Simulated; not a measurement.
# PrSb, a composed functional: a self-consistent calculation at fixed positions

Program: an electronic-structure code (development build), plane waves with its own PAW datasets. The cell is a known structure type with other elements put in, then strained and with its atoms displaced. It was generated, and needn't be a real material.

## Input

Lengths are in Å, energies in eV and positions fractional. Keys for the starting density, mixing and convergence are left out.

```yaml
crystal:
  lattice:
    - [0.005296, 3.129864, 3.140879]
    - [3.138784, 0.002786, 3.143389]
    - [3.140634, 3.134223, 0.000936]
  atoms:
    - { symbol: Pr, position: [0.914837, 0.96528, 0.059195] }
    - { symbol: Sb, position: [0.511351, 0.467366, 0.439397] }
kpoints:
  mp_grid: { grid: [5, 5, 5], shift: [0.0, 0.0, 0.0] }
magnetization:
  spin_polarized: false
scf:
  occupations: { method: gaussian, width: 0.0111 }
  lower_state_search: standard
hamiltonian:
  pseudopotentials: { kind: paw }
  xc: { exchange: r2scan, correlation: pbe }
basis:
  ecutwfc: 500
```

## Result

- Free energy: -13447.0023 eV per cell, -6723.5011 eV per atom (its zero depends on the PAW datasets)
- Energy extrapolated to zero smearing: -13447.0023 eV per cell
- Valence electrons: 28
- k-points at the start of the run: 63
- Spin: not polarised

Electrons near each atom are the smooth valence density's integral over a sphere (radii in Å: Pr 1.40, Sb 1.40). The spheres may overlap, only waves up to 11 Å⁻¹ are summed, and the values aren't ionic charges.

| Atom | Electrons |
|---|---|
| Pr 1 | 10.45 |
| Sb 2 | 13.42 |

Long-wave Fourier components of the smooth valence density, as its integral over the cell times exp(-iG·r), in electrons:

| h k l | d, Å | Re | Im |
|---|---|---|---|
| 1 1 1 | 3.625 | -2.48 | -2.48 |
| 0 0 1 | 3.624 | -3.07 | -6.45 |
| 0 1 0 | 3.621 | -3.27 | -0.59 |
| 1 0 0 | 3.617 | -4.29 | 4.34 |
| 1 1 0 | 3.142 | 13.5 | 5.25 |
| 0 1 1 | 3.137 | 13.5 | 4.24 |
| 1 0 1 | 3.131 | 14.6 | 3.78 |
| 1 2 1 | 2.221 | 7.57 | 6.12 |
| 1 0 -1 | 2.219 | 7.87 | -0.30 |
| 1 1 2 | 2.219 | 7.33 | 5.13 |
| 0 1 -1 | 2.218 | 9.14 | 0.66 |
| 2 1 1 | 2.217 | 7.88 | 5.37 |
| 1 -1 0 | 2.213 | 9.33 | -0.77 |
| 2 2 1 | 1.894 | -3.39 | -1.39 |

This state isn't known to be the ground state.
